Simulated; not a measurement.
# FeSc3C4TiF6Zr, PBE: a self-consistent calculation at fixed positions

Program: an electronic-structure code (development build), plane waves with its own PAW datasets. The cell is a stack of two films. It was generated, and needn't be a real material.

## Input

Lengths are in Å, energies in eV and positions fractional. Keys for the starting density, mixing and convergence are left out.

```yaml
crystal:
  lattice:
    - [5.13467, 0.036439, 0.039912]
    - [2.526895, -5.73541, 0.168808]
    - [0.066673, -0.224056, 8.831604]
  atoms:
    - { symbol: Fe, position: [0.644491, 0.73299, 0.016998] }
    - { symbol: Sc, position: [0.113562, 0.837551, 0.211531] }
    - { symbol: Sc, position: [0.450434, 0.154335, 0.163569] }
    - { symbol: Sc, position: [0.82483, 0.458834, 0.270046] }
    - { symbol: C, position: [0.101335, 0.505518, 0.079613] }
    - { symbol: C, position: [0.47093, 0.484589, 0.07594] }
    - { symbol: C, position: [0.141337, 0.115289, 0.350052] }
    - { symbol: C, position: [0.823446, 0.115522, 0.336786] }
    - { symbol: Ti, position: [0.985576, 0.979018, 0.7297] }
    - { symbol: F, position: [0.814234, 0.772863, 0.888321] }
    - { symbol: F, position: [0.187632, 0.125714, 0.574357] }
    - { symbol: F, position: [0.673375, 0.111575, 0.584318] }
    - { symbol: F, position: [0.330144, 0.790029, 0.863228] }
    - { symbol: F, position: [0.151715, 0.601921, 0.587774] }
    - { symbol: F, position: [0.852546, 0.309981, 0.898034] }
    - { symbol: Zr, position: [0.317732, 0.310009, 0.472384] }
kpoints:
  mp_grid: { grid: [4, 3, 2], shift: [0.0, 0.5, 0.5] }
magnetization:
  spin_polarized: false
scf:
  occupations: { method: fermi_dirac }
  lower_state_search: "off"
hamiltonian:
  pseudopotentials: { kind: paw }
  xc: pbe
basis:
  ecutwfc: 420
```

## Result

- Free energy: -23419.2832 eV per cell, -1463.7052 eV per atom (its zero depends on the PAW datasets)
- Energy extrapolated to zero smearing: -23419.0536 eV per cell
- Valence electrons: 131
- k-points at the start of the run: 12
- Spin: not polarised

Electrons near each atom are the smooth valence density's integral over a sphere (radii in Å: Fe 1.40, Sc 1.40, C 1.06, Ti 1.40, F 0.96, Zr 1.40). The spheres may overlap, only waves up to 11 Å⁻¹ are summed, and the values aren't ionic charges.

| Atom | Electrons |
|---|---|
| Fe 1 | 17.59 |
| Sc 2 | 9.70 |
| Sc 3 | 9.76 |
| Sc 4 | 9.88 |
| C 5 | 3.49 |
| C 6 | 3.48 |
| C 7 | 3.94 |
| C 8 | 3.78 |
| Ti 9 | 10.75 |
| F 10 | 7.02 |
| F 11 | 6.90 |
| F 12 | 6.79 |
| F 13 | 6.68 |
| F 14 | 6.70 |
| F 15 | 6.58 |
| Zr 16 | 10.98 |

Long-wave Fourier components of the smooth valence density, as its integral over the cell times exp(-iG·r), in electrons:

| h k l | d, Å | Re | Im |
|---|---|---|---|
| 0 0 1 | 8.822 | 9.57 | -7.26 |
| 0 1 0 | 5.747 | 8.71 | 1.53 |
| 0 1 1 | 4.933 | -16.8 | 41.3 |
| 1 0 0 | 4.713 | 8.81 | 1.11 |
| 0 1 -1 | 4.706 | 1.48 | 19.5 |
| 1 1 0 | 4.662 | -2.11 | -0.94 |
| 0 0 2 | 4.411 | 5.20 | -8.32 |
| 1 1 1 | 4.183 | -7.49 | -8.00 |
| 1 0 -1 | 4.169 | -9.28 | 13.6 |
| 1 0 1 | 4.146 | -12.8 | 29.0 |
| 1 1 -1 | 4.063 | -2.11 | -26.7 |
| 0 1 2 | 3.590 | -15.4 | -2.75 |
| 0 1 -2 | 3.416 | -9.42 | 5.28 |
| 1 1 2 | 3.262 | -5.43 | 5.19 |

This state isn't known to be the ground state.
